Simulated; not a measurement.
# Ni4CeCd, PBE: a self-consistent calculation at fixed positions

Program: an electronic-structure code (development build), plane waves with its own PAW datasets. The cell is strained, with displaced atoms. It was generated, and needn't be a real material.

## Input

Lengths are in Å, energies in eV and positions fractional. Keys for the starting density, mixing and convergence are left out.

```yaml
crystal:
  lattice:
    - [-0.119544, 3.380066, 3.633114]
    - [3.428179, -0.077247, 3.590816]
    - [3.360822, 3.270411, -0.00989]
  atoms:
    - { symbol: Ni, position: [0.62558, 0.669728, 0.627177] }
    - { symbol: Ni, position: [0.096296, 0.619318, 0.65355] }
    - { symbol: Ni, position: [0.623425, 0.649601, 0.142536] }
    - { symbol: Ni, position: [0.626419, 0.135313, 0.614715] }
    - { symbol: Ce, position: [0.263129, 0.239755, 0.241734] }
    - { symbol: Cd, position: [0.986195, 0.996363, 0.002249] }
kpoints:
  mp_grid: { grid: [5, 5, 5], shift: [0.5, 0.0, 0.0] }
magnetization:
  spin_polarized: false
scf:
  occupations: { method: fermi_dirac }
hamiltonian:
  pseudopotentials: { kind: paw }
  xc: pbe
basis:
  ecutwfc: 420
```

## Result

- Free energy: -38190.4672 eV per cell, -6365.0779 eV per atom (its zero depends on the PAW datasets)
- Energy extrapolated to zero smearing: -38190.3992 eV per cell
- Valence electrons: 104
- k-points at the start of the run: 63
- Spin: not polarised

Electrons near each atom are the smooth valence density's integral over a sphere (radii in Å: Ni 1.38, Ce 1.40, Cd 1.40). The spheres may overlap, only waves up to 11 Å⁻¹ are summed, and the values aren't ionic charges.

| Atom | Electrons |
|---|---|
| Ni 1 | 17.99 |
| Ni 2 | 17.91 |
| Ni 3 | 17.97 |
| Ni 4 | 17.95 |
| Ce 5 | 9.62 |
| Cd 6 | 18.97 |

Long-wave Fourier components of the smooth valence density, as its integral over the cell times exp(-iG·r), in electrons:

| h k l | d, Å | Re | Im |
|---|---|---|---|
| 1 0 0 | 4.118 | -4.68 | 18.3 |
| 0 1 0 | 4.054 | -1.26 | 18.2 |
| 0 0 1 | 3.941 | -5.18 | 14.6 |
| 1 1 1 | 3.927 | -5.52 | -14.1 |
| 1 1 0 | 3.616 | 0.52 | 2.11 |
| 0 1 1 | 3.450 | 6.54 | -0.27 |
| 1 0 1 | 3.360 | 10.9 | 1.17 |
| 1 0 -1 | 2.514 | 15.6 | -5.88 |
| 1 2 1 | 2.479 | 15.5 | 5.29 |
| 1 -1 0 | 2.476 | 14.0 | 3.21 |
| 2 1 1 | 2.472 | 14.8 | -0.23 |
| 0 1 -1 | 2.451 | 13.8 | 1.95 |
| 1 1 2 | 2.344 | 14.7 | 7.93 |
| 2 1 0 | 2.182 | 24.7 | 19.3 |

This state isn't known to be the ground state.
